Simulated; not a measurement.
# Ti2P2, r2SCAN +U: a self-consistent calculation at fixed positions

Program: an electronic-structure code (development build), plane waves with its own PAW datasets. The cell is a known structure type with other elements put in, at an estimated volume. It was generated, and needn't be a real material.

## Input

Lengths are in Å, energies in eV and positions fractional. Keys for the starting density, mixing and convergence are left out.

```yaml
crystal:
  lattice:
    - [2.71800493, 2.71800493, 0.0]
    - [-2.71800493, 2.71800493, 0.0]
    - [0.0, 0.0, 5.43600987]
  atoms:
    - { symbol: Ti, position: [0.0, 0.0, 0.0], spin: 1.0 }
    - { symbol: Ti, position: [0.5, 0.5, 0.5], spin: -1.0 }
    - { symbol: P, position: [0.5, 0.0, 0.25] }
    - { symbol: P, position: [0.0, 0.5, 0.75] }
kpoints:
  mp_grid: { grid: [5, 5, 4], shift: [0.0, 0.0, 0.5] }
magnetization:
  spin_polarized: true
scf:
  occupations: { method: fermi_dirac, width: 0.0493 }
hamiltonian:
  pseudopotentials: { kind: paw }
  xc: r2scan
  hubbard:
    projectors: all-electron-ortho-atomic
    sites: [{ species: Ti, l: d, u_eff: 5.06 }]
basis:
  ecutwfc: 500
```

## Result

- Free energy: -6521.4748 eV per cell, -1630.3687 eV per atom (its zero depends on the PAW datasets)
- Energy extrapolated to zero smearing: -6521.4730 eV per cell
- Valence electrons: 34
- k-points at the start of the run: 50 (the crystal's symmetry wasn't imposed)
- Spin: collinear
- Total spin moment of the cell: about -2.0 μB

Electrons near each atom are the smooth valence density's integral over a sphere (radii in Å: Ti 1.40, P 1.39). The spheres may overlap, only waves up to 11 Å⁻¹ are summed, and the values aren't ionic charges. The spin moments are the program's own, from other spheres that don't overlap.

| Atom | Electrons | Spin moment, μB |
|---|---|---|
| Ti 1 | 11.03 | -1.00 |
| Ti 2 | 11.03 | -0.97 |
| P 3 | 5.03 | 0.19 |
| P 4 | 5.03 | 0.19 |

Long-wave Fourier components of the smooth valence density, as its integral over the cell times exp(-iG·r), in electrons:

| h k l | d, Å | Re | Im |
|---|---|---|---|
| 0 1 1 | 3.139 | 14.9 | -4.23 |
| 0 1 -1 | 3.139 | 14.9 | 4.23 |
| 1 0 1 | 3.139 | 14.9 | 4.23 |
| 1 0 -1 | 3.139 | 14.9 | -4.23 |
| 0 0 2 | 2.718 | 10.5 | 0.00 |
| 1 1 0 | 2.718 | 10.4 | 0.00 |
| 1 -1 0 | 2.718 | 10.4 | 0.00 |
| 1 1 1 | 2.431 | -0.03 | 0.00 |
| 1 1 -1 | 2.431 | -0.03 | 0.00 |
| 1 -1 1 | 2.431 | 0.04 | 0.00 |
| 1 -1 -1 | 2.431 | 0.04 | 0.00 |
| 0 1 2 | 2.219 | -0.05 | 0.03 |
| 0 1 -2 | 2.219 | -0.05 | -0.03 |
| 1 0 2 | 2.219 | -0.05 | -0.03 |

This state isn't known to be the ground state.
